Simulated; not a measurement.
# Ni2Dy4As4, PBE +U: a self-consistent calculation at fixed positions

Program: an electronic-structure code (development build), plane waves with its own PAW datasets. The cell is a known structure type with other elements put in, at an estimated volume. It was generated, and needn't be a real material.

## Input

Lengths are in Å, energies in eV and positions fractional. Keys for the starting density, mixing and convergence are left out.

```yaml
crystal:
  lattice:
    - [4.16376238, 0.0, 0.0]
    - [-2.08188169, 3.60592695, 0.0]
    - [0.0, 0.0, 14.01038813]
  atoms:
    - { symbol: Ni, position: [0.0, 0.0, 0.25], spin: 2.0 }
    - { symbol: Ni, position: [0.0, 0.0, 0.75], spin: -2.0 }
    - { symbol: Dy, position: [0.3333, 0.6667, 0.61764], spin: 5.0 }
    - { symbol: Dy, position: [0.6666, 0.3333, 0.11764], spin: -5.0 }
    - { symbol: Dy, position: [0.3333, 0.6667, 0.88236], spin: 5.0 }
    - { symbol: Dy, position: [0.6667, 0.3334, 0.38236], spin: -5.0 }
    - { symbol: As, position: [0.0, 0.0, 0.0], spin: 0.0 }
    - { symbol: As, position: [0.0, 0.0, 0.5], spin: 0.0 }
    - { symbol: As, position: [0.3333, 0.6667, 0.25], spin: 0.0 }
    - { symbol: As, position: [0.6666, 0.3333, 0.75], spin: 0.0 }
kpoints:
  mp_grid: { grid: [5, 5, 2], shift: [0.0, 0.0, 0.0] }
magnetization:
  spin_polarized: true
scf:
  occupations: { method: fermi_dirac }
hamiltonian:
  pseudopotentials: { kind: paw }
  xc: pbe
  hubbard:
    projectors: all-electron-ortho-atomic
    sites:
      - { species: Dy, l: f, u_eff: 7.48 }
      - { species: Ni, l: d, u_eff: 2.63 }
basis:
  ecutwfc: 420
```

## Result

- Free energy: -73532.5935 eV per cell, -7353.2593 eV per atom (its zero depends on the PAW datasets)
- Energy extrapolated to zero smearing: -73532.5520 eV per cell
- Valence electrons: 176
- k-points at the start of the run: 26
- Spin: collinear
- Total spin moment of the cell: about 0.0 μB

Electrons near each atom are the smooth valence density's integral over a sphere (radii in Å: Ni 1.38, Dy 1.40, As 1.40). The spheres may overlap, only waves up to 11 Å⁻¹ are summed, and the values aren't ionic charges. The spin moments are the program's own, from other spheres that don't overlap.

| Atom | Electrons | Spin moment, μB |
|---|---|---|
| Ni 1 | 17.85 | 0.04 |
| Ni 2 | 17.85 | -0.04 |
| Dy 3 | 17.70 | 5.04 |
| Dy 4 | 17.70 | -5.04 |
| Dy 5 | 17.70 | 5.04 |
| Dy 6 | 17.70 | -5.04 |
| As 7 | 14.25 | 0.00 |
| As 8 | 14.25 | 0.00 |
| As 9 | 14.35 | 0.02 |
| As 10 | 14.35 | -0.02 |

Long-wave Fourier components of the smooth valence density, as its integral over the cell times exp(-iG·r), in electrons:

| h k l | d, Å | Re | Im |
|---|---|---|---|
| 0 0 2 | 7.005 | -27.4 | 0.00 |
| 0 1 0 | 3.606 | 13.0 | 0.00 |
| 1 -1 0 | 3.606 | 12.9 | -0.01 |
| 1 0 0 | 3.606 | 12.9 | -0.01 |
| 0 0 4 | 3.503 | 19.3 | 0.00 |
| 0 1 1 | 3.492 | -13.0 | 0.00 |
| 0 1 -1 | 3.492 | 13.0 | -0.01 |
| 1 -1 1 | 3.492 | -13.0 | 0.00 |
| 1 -1 -1 | 3.492 | 13.0 | 0.00 |
| 1 0 1 | 3.492 | 13.0 | 0.00 |
| 1 0 -1 | 3.492 | -13.0 | 0.00 |
| 0 1 2 | 3.206 | 1.00 | -0.01 |
| 0 1 -2 | 3.206 | 1.01 | 0.01 |
| 1 -1 2 | 3.206 | 1.01 | 0.00 |

This state isn't known to be the ground state. An open f shell has many self-consistent states, and a run often ends in a higher one.
